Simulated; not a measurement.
# FB2, a composed functional: a self-consistent calculation at fixed positions

Program: an electronic-structure code (development build), plane waves with its own PAW datasets. The cell is a known structure type with other elements put in, at an estimated volume. It was generated, and needn't be a real material.

## Input

Lengths are in Å, energies in eV and positions fractional. Keys for the starting density, mixing and convergence are left out.

```yaml
crystal:
  lattice:
    - [2.863299, 0.0, 0.0]
    - [-1.431649, 2.479693, 0.0]
    - [0.0, 0.0, 3.03297]
  atoms:
    - { symbol: F, position: [0.0, 0.0, 0.0] }
    - { symbol: B, position: [0.3333, 0.6667, 0.5] }
    - { symbol: B, position: [0.6666, 0.3333, 0.5] }
kpoints:
  mp_grid: { grid: [7, 7, 6], shift: [0.0, 0.0, 0.5] }
magnetization:
  spin_polarized: false
scf:
  occupations: { method: fermi_dirac }
  lower_state_search: "off"
hamiltonian:
  pseudopotentials: { kind: paw }
  xc: { exchange: rpbe, correlation: lyp }
basis:
  ecutwfc: 420
```

## Result

- Free energy: -1119.8633 eV per cell, -373.2878 eV per atom (its zero depends on the PAW datasets)
- Energy extrapolated to zero smearing: -1119.8374 eV per cell
- Valence electrons: 13
- k-points at the start of the run: 48
- Spin: not polarised

Electrons near each atom are the smooth valence density's integral over a sphere (radii in Å: F 0.96, B 1.15). The spheres may overlap, only waves up to 11 Å⁻¹ are summed, and the values aren't ionic charges.

| Atom | Electrons |
|---|---|
| F 1 | 6.68 |
| B 2 | 3.26 |
| B 3 | 3.26 |

Long-wave Fourier components of the smooth valence density, as its integral over the cell times exp(-iG·r), in electrons:

| h k l | d, Å | Re | Im |
|---|---|---|---|
| 0 0 1 | 3.033 | 2.41 | 0.00 |
| 0 1 0 | 2.480 | 3.92 | 0.00 |
| 1 0 0 | 2.480 | 3.92 | 0.00 |
| 1 -1 0 | 2.480 | 3.92 | 0.00 |
| 0 1 1 | 1.920 | 4.33 | 0.00 |
| 0 1 -1 | 1.920 | 4.33 | 0.00 |
| 1 0 1 | 1.920 | 4.33 | 0.00 |
| 1 0 -1 | 1.920 | 4.33 | 0.00 |
| 1 -1 1 | 1.920 | 4.33 | 0.00 |
| 1 -1 -1 | 1.920 | 4.33 | 0.00 |
| 0 0 2 | 1.516 | 3.49 | 0.00 |
| 1 1 0 | 1.432 | 2.27 | 0.00 |
| 1 -2 0 | 1.432 | 2.27 | 0.00 |
| 2 -1 0 | 1.432 | 2.27 | 0.00 |

This state isn't known to be the ground state.
